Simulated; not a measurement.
# Ni3Ti, r2SCAN0: a self-consistent calculation at fixed positions

Program: an electronic-structure code (development build), plane waves with its own PAW datasets. The cell is a known structure type with other elements put in, at an estimated volume. It was generated, and needn't be a real material.

## Input

Lengths are in Å, energies in eV and positions fractional. Keys for the starting density, mixing and convergence are left out.

```yaml
crystal:
  lattice:
    - [0.0, 3.566577, 0.0]
    - [3.566577, 0.0, 0.0]
    - [1.783288, 1.783288, -3.637102]
  atoms:
    - { symbol: Ni, position: [0.75, 0.25, 0.5] }
    - { symbol: Ni, position: [0.25, 0.75, 0.5] }
    - { symbol: Ni, position: [0.5, 0.5, 0.0] }
    - { symbol: Ti, position: [0.0, 0.0, 0.0] }
kpoints:
  mp_grid: { grid: [4, 4, 3], shift: [0, 0, 0] }
magnetization:
  spin_polarized: false
scf:
  occupations: { method: fermi_dirac }
hamiltonian:
  pseudopotentials: { kind: paw }
  xc: r2scan0
basis:
  ecutwfc: 500
```

## Result

The hybrid ran on the mesh above. Its free energy and density were then corrected to a 6×6×5 mesh, by adding the change that an r2SCAN run showed between the two meshes.

- Free energy: -20030.6825 eV per cell, -5007.6706 eV per atom (its zero depends on the PAW datasets)
- Valence electrons: 66
- k-points at the start of the run: 17
- Spin: not polarised

Electrons near each atom are the smooth valence density's integral over a sphere (radii in Å: Ni 1.38, Ti 1.40). The spheres may overlap, only waves up to 11 Å⁻¹ are summed, and the values aren't ionic charges.

| Atom | Electrons |
|---|---|
| Ni 1 | 18.07 |
| Ni 2 | 18.07 |
| Ni 3 | 18.08 |
| Ti 4 | 11.16 |

Long-wave Fourier components of the smooth valence density, as the integral over the cell of the density times exp(-iG·r), in electrons:

| h k l | d, Å | Re | Im |
|---|---|---|---|
| 0 0 1 | 3.637 | -6.62 | 0.00 |
| 0 1 0 | 3.202 | -6.56 | 0.00 |
| 0 1 1 | 3.202 | -6.55 | 0.00 |
| 1 0 0 | 3.202 | -6.56 | 0.00 |
| 1 0 1 | 3.202 | -6.55 | 0.00 |
| 1 1 1 | 2.522 | -6.27 | 0.00 |
| 1 -1 0 | 2.522 | -6.25 | 0.00 |
| 1 1 0 | 2.072 | 37.4 | 0.00 |
| 1 1 2 | 2.072 | 37.4 | 0.00 |
| 1 -1 1 | 2.072 | 37.4 | 0.00 |
| 1 -1 -1 | 2.072 | 37.4 | 0.00 |
| 0 1 2 | 2.005 | -5.83 | 0.00 |
| 0 1 -1 | 2.005 | -5.82 | 0.00 |
| 1 0 2 | 2.005 | -5.83 | 0.00 |

This state isn't known to be the ground state. Spin polarisation was switched off, and a magnetic state may lie much lower.
